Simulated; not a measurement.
# Al6Tm2H6, a composed functional: a self-consistent calculation at fixed positions

Program: an electronic-structure code (development build), plane waves with its own PAW datasets. The cell is a known structure type with other elements put in, at an estimated volume. It was generated, and needn't be a real material.

## Input

Lengths are in Å, energies in eV and positions fractional. Keys for the starting density, mixing and convergence are left out.

```yaml
crystal:
  lattice:
    - [6.753289, 0.0, 0.0]
    - [-3.376645, 5.848522, 0.0]
    - [0.0, 0.0, 3.854128]
  atoms:
    - { symbol: Al, position: [0.3946, 0.3117, 0.25] }
    - { symbol: Al, position: [0.0829, 0.3946, 0.75] }
    - { symbol: Al, position: [0.6883, 0.0829, 0.25] }
    - { symbol: Al, position: [0.6054, 0.6883, 0.75] }
    - { symbol: Al, position: [0.9171, 0.6054, 0.25] }
    - { symbol: Al, position: [0.3117, 0.9171, 0.75] }
    - { symbol: Tm, position: [0.3333, 0.6667, 0.25] }
    - { symbol: Tm, position: [0.6666, 0.3333, 0.75] }
    - { symbol: H, position: [0.2754, 0.1426, 0.25] }
    - { symbol: H, position: [0.1328, 0.2754, 0.75] }
    - { symbol: H, position: [0.8574, 0.1328, 0.25] }
    - { symbol: H, position: [0.7246, 0.8574, 0.75] }
    - { symbol: H, position: [0.8672, 0.7246, 0.25] }
    - { symbol: H, position: [0.1426, 0.8672, 0.75] }
kpoints:
  mp_grid: { grid: [3, 3, 5], shift: [0.0, 0.0, 0.0] }
magnetization:
  spin_polarized: false
scf:
  occupations: { method: fermi_dirac, width: 0.1415 }
  lower_state_search: standard
hamiltonian:
  pseudopotentials: { kind: paw }
  xc: { exchange: r2scan, correlation: pbe }
basis:
  ecutwfc: 500
```

## Result

- Free energy: -29132.9676 eV per cell, -2080.9263 eV per atom (its zero depends on the PAW datasets)
- Energy extrapolated to zero smearing: -29132.4920 eV per cell
- Valence electrons: 70
- k-points at the start of the run: 15
- Spin: not polarised

Electrons near each atom are the smooth valence density's integral over a sphere (radii in Å: Al 1.40, Tm 1.40, H 0.66). The spheres may overlap, only waves up to 11 Å⁻¹ are summed, and the values aren't ionic charges.

| Atom | Electrons |
|---|---|
| Al 1 | 3.06 |
| Al 2 | 3.06 |
| Al 3 | 3.06 |
| Al 4 | 3.06 |
| Al 5 | 3.06 |
| Al 6 | 3.06 |
| Tm 7 | 21.64 |
| Tm 8 | 21.64 |
| H 9 | 0.94 |
| H 10 | 0.94 |
| H 11 | 0.94 |
| H 12 | 0.94 |
| H 13 | 0.94 |
| H 14 | 0.94 |

Long-wave Fourier components of the smooth valence density, as its integral over the cell times exp(-iG·r), in electrons:

| h k l | d, Å | Re | Im |
|---|---|---|---|
| 0 1 0 | 5.848 | -19.5 | 0.00 |
| 1 -1 0 | 5.848 | -19.5 | -0.01 |
| 1 0 0 | 5.848 | -19.5 | -0.01 |
| 1 -2 0 | 3.377 | 31.0 | 0.01 |
| 1 1 0 | 3.377 | 31.0 | 0.01 |
| 2 -1 0 | 3.377 | 31.0 | 0.02 |
| 0 1 1 | 3.218 | 26.3 | 0.00 |
| 0 1 -1 | 3.218 | -26.3 | 0.00 |
| 1 -1 1 | 3.218 | 26.3 | 0.01 |
| 1 -1 -1 | 3.218 | -26.3 | -0.01 |
| 1 0 1 | 3.218 | -26.3 | -0.01 |
| 1 0 -1 | 3.218 | 26.3 | 0.01 |
| 0 2 0 | 2.924 | -17.0 | 0.00 |
| 2 -2 0 | 2.924 | -17.0 | -0.01 |

This state isn't known to be the ground state.
